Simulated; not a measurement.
# MoKS2, PBE: a self-consistent calculation at fixed positions

Program: an electronic-structure code (development build), plane waves with its own PAW datasets. The cell is a known structure type with other elements put in, then strained and with its atoms displaced. It was generated, and needn't be a real material.

## Input

Lengths are in Å, energies in eV and positions fractional. Keys for the starting density, mixing and convergence are left out.

```yaml
crystal:
  lattice:
    - [3.873888, 0.151464, -0.012068]
    - [-1.805772, 3.347657, -0.004903]
    - [-0.109338, -2.305164, 6.993961]
  atoms:
    - { symbol: Mo, position: [0.476576, 0.00075, 0.533118] }
    - { symbol: K, position: [0.834335, 0.883408, 0.991182] }
    - { symbol: S, position: [0.274335, 0.531409, 0.742345] }
    - { symbol: S, position: [0.72219, 0.461449, 0.285631] }
kpoints:
  mp_grid: { grid: [5, 6, 3], shift: [0.5, 0.5, 0.0] }
magnetization:
  spin_polarized: false
scf:
  occupations: { method: fermi_dirac }
  lower_state_search: "off"
hamiltonian:
  pseudopotentials: { kind: paw }
  xc: pbe
basis:
  ecutwfc: 420
```

## Result

- Free energy: -8298.1599 eV per cell, -2074.5400 eV per atom (its zero depends on the PAW datasets)
- Energy extrapolated to zero smearing: -8298.0767 eV per cell
- Valence electrons: 35
- k-points at the start of the run: 45
- Spin: not polarised

Electrons near each atom are the smooth valence density's integral over a sphere (radii in Å: Mo 1.40, K 1.40, S 1.32). The spheres may overlap, only waves up to 11 Å⁻¹ are summed, and the values aren't ionic charges.

| Atom | Electrons |
|---|---|
| Mo 1 | 12.10 |
| K 2 | 8.05 |
| S 3 | 5.37 |
| S 4 | 5.19 |

Long-wave Fourier components of the smooth valence density, as its integral over the cell times exp(-iG·r), in electrons:

| h k l | d, Å | Re | Im |
|---|---|---|---|
| 0 0 1 | 6.987 | -5.62 | 3.06 |
| 0 0 2 | 3.493 | 7.29 | -1.79 |
| 1 0 0 | 3.430 | -6.73 | 3.60 |
| 0 1 -1 | 3.374 | -1.79 | 2.04 |
| 1 0 -1 | 3.312 | 5.04 | 6.96 |
| 0 1 0 | 3.242 | 6.43 | 3.46 |
| 1 -1 0 | 3.220 | -3.27 | 0.41 |
| 1 -1 1 | 3.109 | 7.34 | 1.95 |
| 1 0 1 | 2.889 | 14.4 | 3.49 |
| 0 1 -2 | 2.869 | 14.7 | 6.58 |
| 1 -1 -1 | 2.769 | 15.5 | 3.99 |
| 1 0 -2 | 2.689 | -1.23 | 0.35 |
| 0 1 1 | 2.640 | -3.72 | 4.56 |
| 1 -1 2 | 2.570 | -1.08 | 3.17 |

This state isn't known to be the ground state.
